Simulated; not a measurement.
# Nd3Ga, PBE: a self-consistent calculation at fixed positions

Program: an electronic-structure code (development build), plane waves with its own PAW datasets. The cell matches entry 1523112 of the Crystallography Open Database, at 1.040 times its volume per atom.

## Input

Lengths are in Å, energies in eV and positions fractional. Keys for the starting density, mixing and convergence are left out.

```yaml
crystal:
  lattice:
    - [5.5011598, 0.0, 0.0]
    - [0.0, 5.5011598, 0.0]
    - [0.0, 0.0, 5.5011598]
  atoms:
    - { symbol: Nd, position: [0.0, 0.5, 0.5], spin: 3.0 }
    - { symbol: Nd, position: [0.5, 0.0, 0.5], spin: 3.0 }
    - { symbol: Nd, position: [0.5, 0.5, 0.0], spin: 3.0 }
    - { symbol: Ga, position: [0.0, 0.0, 0.0], spin: 0.0 }
kpoints:
  mp_grid: { grid: [3, 3, 3], shift: [0.0, 0.0, 0.0] }
magnetization:
  spin_polarized: true
scf:
  occupations: { method: fermi_dirac }
hamiltonian:
  pseudopotentials: { kind: paw }
  xc: pbe
basis:
  ecutwfc: 420
```

## Result

- Free energy: -25775.7319 eV per cell, -6443.9330 eV per atom (its zero depends on the PAW datasets)
- Energy extrapolated to zero smearing: -25775.4683 eV per cell
- Valence electrons: 55
- k-points at the start of the run: 14 (the crystal's symmetry wasn't imposed)
- Spin: collinear
- Total spin moment of the cell: about 12.4 μB

Electrons near each atom are the smooth valence density's integral over a sphere (radii in Å: Nd 1.40, Ga 1.40). The spheres may overlap, only waves up to 11 Å⁻¹ are summed, and the values aren't ionic charges. The spin moments are the program's own, from other spheres that don't overlap.

| Atom | Electrons | Spin moment, μB |
|---|---|---|
| Nd 1 | 11.50 | 3.88 |
| Nd 2 | 11.50 | 3.88 |
| Nd 3 | 11.50 | 3.88 |
| Ga 4 | 11.62 | 0.00 |

Long-wave Fourier components of the smooth valence density, as its integral over the cell times exp(-iG·r), in electrons:

| h k l | d, Å | Re | Im |
|---|---|---|---|
| 0 0 1 | 5.501 | 0.74 | 0.00 |
| 0 1 0 | 5.501 | 0.74 | 0.00 |
| 1 0 0 | 5.501 | 0.74 | 0.00 |
| 0 1 1 | 3.890 | 1.82 | 0.00 |
| 0 1 -1 | 3.890 | 1.82 | 0.00 |
| 1 0 1 | 3.890 | 1.82 | 0.00 |
| 1 0 -1 | 3.890 | 1.82 | 0.00 |
| 1 1 0 | 3.890 | 1.82 | 0.00 |
| 1 -1 0 | 3.890 | 1.82 | 0.00 |
| 1 1 1 | 3.176 | 30.4 | 0.00 |
| 1 1 -1 | 3.176 | 30.4 | 0.00 |
| 1 -1 1 | 3.176 | 30.4 | 0.00 |
| 1 -1 -1 | 3.176 | 30.4 | 0.00 |
| 0 0 2 | 2.751 | 26.4 | 0.00 |

This state isn't known to be the ground state. An open f shell has many self-consistent states, and a run often ends in a higher one.
